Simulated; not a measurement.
# Mg2Co4O8, PBE +U: a self-consistent calculation at fixed positions

Program: an electronic-structure code (development build), plane waves with its own PAW datasets. The cell is a known structure type with other elements put in, at an estimated volume. It was generated, and needn't be a real material.

## Input

Lengths are in Å, energies in eV and positions fractional. Keys for the starting density, mixing and convergence are left out.

```yaml
crystal:
  lattice:
    - [0.0, 4.03735867, 4.03735867]
    - [4.03735867, 0.0, 4.03735867]
    - [4.03735867, 4.03735867, 0.0]
  atoms:
    - { symbol: Mg, position: [0.0, 0.0, 0.0] }
    - { symbol: Mg, position: [0.25, 0.25, 0.25] }
    - { symbol: Co, position: [0.625, 0.625, 0.625] }
    - { symbol: Co, position: [0.125, 0.625, 0.625] }
    - { symbol: Co, position: [0.625, 0.625, 0.125] }
    - { symbol: Co, position: [0.625, 0.125, 0.625] }
    - { symbol: O, position: [0.3855, 0.3855, 0.3855] }
    - { symbol: O, position: [0.4065, 0.8645, 0.8645] }
    - { symbol: O, position: [0.3855, 0.3855, 0.8435] }
    - { symbol: O, position: [0.8645, 0.4065, 0.8645] }
    - { symbol: O, position: [0.8435, 0.3855, 0.3855] }
    - { symbol: O, position: [0.8645, 0.8645, 0.8645] }
    - { symbol: O, position: [0.3855, 0.8435, 0.3855] }
    - { symbol: O, position: [0.8645, 0.8645, 0.4065] }
kpoints:
  mp_grid: { grid: [4, 4, 4], shift: [0.0, 0.0, 0.0] }
magnetization:
  spin_polarized: false
scf:
  occupations: { method: fermi_dirac, width: 0.0229 }
hamiltonian:
  pseudopotentials: { kind: paw }
  xc: pbe
  hubbard:
    projectors: all-electron-ortho-atomic
    sites: [{ species: Co, l: d, u_eff: 3.17 }]
basis:
  ecutwfc: 420
```

## Result

- Free energy: -28886.8854 eV per cell, -2063.3490 eV per atom (its zero depends on the PAW datasets)
- Energy extrapolated to zero smearing: -28886.8854 eV per cell
- Valence electrons: 136
- k-points at the start of the run: 8
- Spin: not polarised

Electrons near each atom are the smooth valence density's integral over a sphere (radii in Å: Mg 1.40, Co 1.39, O 0.95). The spheres may overlap, only waves up to 11 Å⁻¹ are summed, and the values aren't ionic charges.

| Atom | Electrons |
|---|---|
| Mg 1 | 10.24 |
| Mg 2 | 10.24 |
| Co 3 | 17.63 |
| Co 4 | 17.63 |
| Co 5 | 17.63 |
| Co 6 | 17.63 |
| O 7 | 5.76 |
| O 8 | 5.76 |
| O 9 | 5.76 |
| O 10 | 5.76 |
| O 11 | 5.76 |
| O 12 | 5.76 |
| O 13 | 5.76 |
| O 14 | 5.76 |

Eigenvalues of the Hubbard occupation matrices (for one spin):

- Co 3 3d: 0.35 0.35 0.99 0.99 0.99
- Co 4 3d: 0.35 0.35 0.99 0.99 0.99
- Co 5 3d: 0.35 0.35 0.99 0.99 0.99
- Co 6 3d: 0.35 0.35 0.99 0.99 0.99

Long-wave Fourier components of the smooth valence density, as its integral over the cell times exp(-iG·r), in electrons:

| h k l | d, Å | Re | Im |
|---|---|---|---|
| 0 0 1 | 4.662 | -15.4 | 15.4 |
| 0 1 0 | 4.662 | -15.4 | 15.4 |
| 1 0 0 | 4.662 | -15.4 | 15.4 |
| 1 1 1 | 4.662 | -15.4 | -15.4 |
| 0 1 -1 | 2.855 | 14.5 | 0.00 |
| 1 0 -1 | 2.855 | 14.5 | 0.00 |
| 1 1 2 | 2.855 | 14.5 | 0.00 |
| 1 2 1 | 2.855 | 14.5 | 0.00 |
| 1 -1 0 | 2.855 | 14.5 | 0.00 |
| 2 1 1 | 2.855 | 14.5 | 0.00 |
| 0 1 2 | 2.435 | 21.5 | 21.5 |
| 0 2 1 | 2.435 | 21.5 | 21.5 |
| 1 0 2 | 2.435 | 21.5 | 21.5 |
| 1 1 -1 | 2.435 | 21.5 | -21.5 |

This state isn't known to be the ground state.
